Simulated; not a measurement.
# Ni5Yb, a composed functional: a self-consistent calculation at fixed positions

Program: an electronic-structure code (development build), plane waves with its own PAW datasets. The cell is a known structure type with other elements put in, at an estimated volume. It was generated, and needn't be a real material.

## Input

Lengths are in Å, energies in eV and positions fractional. Keys for the starting density, mixing and convergence are left out.

```yaml
crystal:
  lattice:
    - [4.874702, 0.0, 0.0]
    - [-2.437351, 4.221618, 0.0]
    - [0.0, 0.0, 3.973648]
  atoms:
    - { symbol: Ni, position: [0.5, 0.0, 0.5] }
    - { symbol: Ni, position: [0.5, 0.5, 0.5] }
    - { symbol: Ni, position: [0.0, 0.5, 0.5] }
    - { symbol: Yb, position: [0.0, 0.0, 0.0] }
    - { symbol: Ni, position: [0.3333, 0.6667, 0.0] }
    - { symbol: Ni, position: [0.6666, 0.3333, 0.0] }
kpoints:
  mp_grid: { grid: [4, 4, 5], shift: [0.0, 0.0, 0.0] }
magnetization:
  spin_polarized: false
scf:
  occupations: { method: methfessel_paxton, width: 0.2293 }
  lower_state_search: "off"
hamiltonian:
  pseudopotentials: { kind: paw }
  xc: { exchange: { rpw86: 0.27, pbe: 0.73 }, correlation: lda }
basis:
  ecutwfc: 420
```

## Result

- Free energy: -43284.2953 eV per cell, -7214.0492 eV per atom (its zero depends on the PAW datasets)
- Energy extrapolated to zero smearing: -43284.3074 eV per cell
- Valence electrons: 114
- k-points at the start of the run: 21
- Spin: not polarised

Electrons near each atom are the smooth valence density's integral over a sphere (radii in Å: Ni 1.38, Yb 1.40). The spheres may overlap, only waves up to 11 Å⁻¹ are summed, and the values aren't ionic charges.

| Atom | Electrons |
|---|---|
| Ni 1 | 17.92 |
| Ni 2 | 17.92 |
| Ni 3 | 17.92 |
| Yb 4 | 22.15 |
| Ni 5 | 17.90 |
| Ni 6 | 17.90 |

Long-wave Fourier components of the smooth valence density, as its integral over the cell times exp(-iG·r), in electrons:

| h k l | d, Å | Re | Im |
|---|---|---|---|
| 0 1 0 | 4.222 | -11.7 | 0.00 |
| 1 0 0 | 4.222 | -11.7 | 0.00 |
| 1 -1 0 | 4.222 | -11.7 | 0.00 |
| 0 0 1 | 3.974 | 3.74 | 0.00 |
| 0 1 1 | 2.893 | 16.1 | 0.00 |
| 0 1 -1 | 2.893 | 16.1 | 0.00 |
| 1 0 1 | 2.893 | 16.1 | 0.00 |
| 1 0 -1 | 2.893 | 16.1 | 0.00 |
| 1 -1 1 | 2.893 | 16.1 | 0.00 |
| 1 -1 -1 | 2.893 | 16.1 | 0.00 |
| 1 1 0 | 2.437 | 26.3 | 0.01 |
| 1 -2 0 | 2.437 | 26.3 | 0.01 |
| 2 -1 0 | 2.437 | 26.3 | 0.02 |
| 0 2 0 | 2.111 | 34.4 | 0.00 |

This state isn't known to be the ground state.
